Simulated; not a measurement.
# Cd4As5I2, PBE: a self-consistent calculation at fixed positions

Program: an electronic-structure code (development build), plane waves with its own PAW datasets. The cell is a crystal's, with a point defect. It was generated, and needn't be a real material.

## Input

Lengths are in Å, energies in eV and positions fractional. Keys for the starting density, mixing and convergence are left out.

```yaml
crystal:
  lattice:
    - [4.268101, 4.943176, -0.054117]
    - [4.147592, -4.837213, 0.086606]
    - [1.435965, 0.133088, -7.981621]
  atoms:
    - { symbol: Cd, position: [0.391446, 0.106328, 0.713545] }
    - { symbol: Cd, position: [0.907837, 0.600285, 0.78585] }
    - { symbol: Cd, position: [0.605882, 0.888897, 0.295601] }
    - { symbol: Cd, position: [0.086195, 0.410516, 0.206858] }
    - { symbol: As, position: [0.167158, 0.080152, 0.023039] }
    - { symbol: As, position: [0.913541, 0.841766, 0.472312] }
    - { symbol: As, position: [0.090435, 0.165884, 0.541958] }
    - { symbol: As, position: [0.809467, 0.216648, 0.742668] }
    - { symbol: As, position: [0.212576, 0.803319, 0.237293] }
    - { symbol: I, position: [0.368258, 0.611466, 0.744047] }
    - { symbol: I, position: [0.626372, 0.393218, 0.24432] }
kpoints:
  mp_grid: { grid: [3, 3, 3], shift: [0.0, 0.5, 0.5] }
magnetization:
  spin_polarized: false
scf:
  occupations: { method: fermi_dirac }
  lower_state_search: "off"
hamiltonian:
  pseudopotentials: { kind: paw }
  xc: pbe
basis:
  ecutwfc: 420
```

## Result

- Free energy: -72324.5128 eV per cell, -6574.9557 eV per atom (its zero depends on the PAW datasets)
- Energy extrapolated to zero smearing: -72324.4514 eV per cell
- Valence electrons: 189
- k-points at the start of the run: 14
- Spin: not polarised

Electrons near each atom are the smooth valence density's integral over a sphere (radii in Å: Cd 1.40, As 1.40, I 1.40). The spheres may overlap, only waves up to 11 Å⁻¹ are summed, and the values aren't ionic charges.

| Atom | Electrons |
|---|---|
| Cd 1 | 18.70 |
| Cd 2 | 18.66 |
| Cd 3 | 18.63 |
| Cd 4 | 18.69 |
| As 5 | 13.90 |
| As 6 | 14.03 |
| As 7 | 14.15 |
| As 8 | 14.03 |
| As 9 | 14.06 |
| I 10 | 15.08 |
| I 11 | 15.07 |

Long-wave Fourier components of the smooth valence density, as its integral over the cell times exp(-iG·r), in electrons:

| h k l | d, Å | Re | Im |
|---|---|---|---|
| 0 0 1 | 7.985 | -13.3 | -0.25 |
| 1 0 0 | 6.383 | 19.6 | -12.6 |
| 0 1 0 | 6.261 | 8.30 | -5.68 |
| 1 0 1 | 5.402 | -0.71 | -10.9 |
| 0 1 1 | 5.219 | -2.38 | -7.49 |
| 1 -1 0 | 4.888 | -6.48 | -6.74 |
| 0 1 -1 | 4.679 | -27.8 | -4.56 |
| 1 0 -1 | 4.653 | -0.88 | -13.9 |
| 1 -1 1 | 4.223 | 4.40 | -8.62 |
| 1 1 0 | 4.144 | -14.6 | -15.3 |
| 1 -1 -1 | 4.116 | -29.2 | -8.12 |
| 0 0 2 | 3.992 | -70.3 | -9.68 |
| 1 1 1 | 3.969 | 0.74 | -12.2 |
| 1 0 2 | 3.643 | 4.58 | -13.7 |

This state isn't known to be the ground state.
